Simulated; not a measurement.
# BCs2Cl6Na, r2SCAN: a self-consistent calculation at fixed positions

Program: an electronic-structure code (development build), plane waves with its own PAW datasets. The cell is a slab in vacuum. It was generated, and needn't be a real material.

## Input

Lengths are in Å, energies in eV and positions fractional. Keys for the starting density, mixing and convergence are left out.

```yaml
crystal:
  lattice:
    - [7.168782, 0.0, 0.0]
    - [3.662008, -6.256248, 0.0]
    - [0.0, 0.0, 21.79252749]
  atoms:
    - { symbol: B, position: [0.657688, 0.629019, 0.45530758] }
    - { symbol: Cs, position: [0.274801, 0.329825, 0.39004195] }
    - { symbol: Cs, position: [0.933808, 0.993121, 0.51967008] }
    - { symbol: Cl, position: [0.421831, 0.502568, 0.52044021] }
    - { symbol: Cl, position: [0.327792, 0.807048, 0.41970365] }
    - { symbol: Cl, position: [0.773609, 0.78772, 0.39385318] }
    - { symbol: Cl, position: [0.004138, 0.460907, 0.53421831] }
    - { symbol: Cl, position: [0.726442, 0.365908, 0.41380858] }
    - { symbol: Cl, position: [0.459963, 0.969105, 0.52496513] }
    - { symbol: Na, position: [0.232204, 0.369572, 0.60995805] }
kpoints:
  mp_grid: { grid: [3, 3, 1], shift: [0.5, 0.0, 0.0] }
magnetization:
  spin_polarized: false
scf:
  occupations: { method: fermi_dirac }
  lower_state_search: "off"
hamiltonian:
  pseudopotentials: { kind: paw }
  xc: r2scan
efield:
  axis: 3
  dipole_correction: true
basis:
  ecutwfc: 500
```

## Result

- Free energy: -19529.3345 eV per cell, -1952.9334 eV per atom (its zero depends on the PAW datasets)
- Energy extrapolated to zero smearing: -19529.3341 eV per cell
- Valence electrons: 72
- k-points at the start of the run: 5
- Spin: not polarised

Electrons near each atom are the smooth valence density's integral over a sphere (radii in Å: B 1.15, Cs 1.40, Cl 1.28, Na 1.40). The spheres may overlap, only waves up to 11 Å⁻¹ are summed, and the values aren't ionic charges.

| Atom | Electrons |
|---|---|
| B 1 | 2.18 |
| Cs 2 | 6.68 |
| Cs 3 | 6.69 |
| Cl 4 | 6.21 |
| Cl 5 | 6.22 |
| Cl 6 | 6.16 |
| Cl 7 | 6.24 |
| Cl 8 | 6.27 |
| Cl 9 | 6.15 |
| Na 10 | 8.43 |

Long-wave Fourier components of the smooth valence density, as its integral over the cell times exp(-iG·r), in electrons:

| h k l | d, Å | Re | Im |
|---|---|---|---|
| 0 0 1 | 21.793 | -63.2 | -7.49 |
| 0 0 2 | 10.896 | 41.0 | 10.4 |
| 0 0 3 | 7.264 | -15.2 | -7.19 |
| 0 1 0 | 6.256 | -10.1 | -2.73 |
| 1 1 0 | 6.253 | -8.79 | 2.75 |
| 1 0 0 | 6.187 | -3.45 | -7.92 |
| 0 1 1 | 6.013 | 12.5 | 0.34 |
| 0 1 -1 | 6.013 | 3.30 | 2.72 |
| 1 1 1 | 6.011 | 2.45 | -3.82 |
| 1 1 -1 | 6.011 | 9.56 | 0.92 |
| 1 0 1 | 5.952 | 8.88 | 9.31 |
| 1 0 -1 | 5.952 | -2.67 | 2.98 |
| 0 0 4 | 5.448 | -3.97 | -0.31 |
| 0 1 2 | 5.426 | -10.1 | 3.21 |

This state isn't known to be the ground state.
